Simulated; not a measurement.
# CrCs2TeO6, a composed functional: a self-consistent calculation at fixed positions

Program: an electronic-structure code (development build), plane waves with its own PAW datasets. The cell is a known structure type with other elements put in, at an estimated volume. It was generated, and needn't be a real material.

## Input

Lengths are in Å, energies in eV and positions fractional. Keys for the starting density, mixing and convergence are left out.

```yaml
crystal:
  lattice:
    - [3.0153934, 1.74093522, 4.92249961]
    - [-3.0153934, 1.74093522, 4.92249961]
    - [0.0, -3.48188044, 4.92249961]
  atoms:
    - { symbol: Cr, position: [0.0, 0.0, 0.0] }
    - { symbol: Cs, position: [0.25004, 0.25004, 0.25004] }
    - { symbol: Cs, position: [0.74996, 0.74996, 0.74996] }
    - { symbol: Te, position: [0.5, 0.5, 0.5] }
    - { symbol: O, position: [0.7347, 0.7347, 0.2654] }
    - { symbol: O, position: [0.2654, 0.7347, 0.7347] }
    - { symbol: O, position: [0.7347, 0.2654, 0.7347] }
    - { symbol: O, position: [0.7346, 0.2653, 0.2653] }
    - { symbol: O, position: [0.2653, 0.2653, 0.7346] }
    - { symbol: O, position: [0.2653, 0.7346, 0.2653] }
kpoints:
  mp_grid: { grid: [4, 4, 4], shift: [0.0, 0.0, 0.0] }
magnetization:
  spin_polarized: false
scf:
  occupations: { method: cold, width: 0.0856 }
  lower_state_search: "off"
hamiltonian:
  pseudopotentials: { kind: paw }
  xc: { exchange: { b88: 0.75, rpbe: 0.25 }, correlation: lda }
basis:
  ecutwfc: 420
```

## Result

- Free energy: -25427.3329 eV per cell, -2542.7333 eV per atom (its zero depends on the PAW datasets)
- Energy extrapolated to zero smearing: -25427.3303 eV per cell
- Valence electrons: 84
- k-points at the start of the run: 13
- Spin: not polarised

Electrons near each atom are the smooth valence density's integral over a sphere (radii in Å: Cr 1.40, Cs 1.40, Te 1.40, O 0.95). The spheres may overlap, only waves up to 11 Å⁻¹ are summed, and the values aren't ionic charges.

| Atom | Electrons |
|---|---|
| Cr 1 | 12.65 |
| Cs 2 | 6.81 |
| Cs 3 | 6.81 |
| Te 4 | 14.66 |
| O 5 | 5.63 |
| O 6 | 5.63 |
| O 7 | 5.63 |
| O 8 | 5.63 |
| O 9 | 5.63 |
| O 10 | 5.63 |

Long-wave Fourier components of the smooth valence density, as its integral over the cell times exp(-iG·r), in electrons:

| h k l | d, Å | Re | Im |
|---|---|---|---|
| 0 1 0 | 4.924 | -3.99 | 0.00 |
| 0 0 1 | 4.924 | -3.99 | 0.00 |
| 1 0 0 | 4.924 | -3.99 | 0.00 |
| 1 1 1 | 4.923 | -3.95 | 0.00 |
| 0 1 1 | 4.264 | 22.9 | 0.00 |
| 1 1 0 | 4.264 | 22.9 | 0.00 |
| 1 0 1 | 4.264 | 22.9 | 0.00 |
| 0 1 -1 | 3.015 | 15.7 | 0.00 |
| 1 0 -1 | 3.015 | 15.7 | 0.00 |
| 1 -1 0 | 3.015 | 15.7 | 0.00 |
| 1 2 1 | 3.015 | 15.7 | 0.00 |
| 1 1 2 | 3.015 | 15.7 | 0.00 |
| 2 1 1 | 3.015 | 15.7 | 0.00 |
| 1 1 -1 | 2.571 | 1.05 | 0.00 |

This state isn't known to be the ground state.
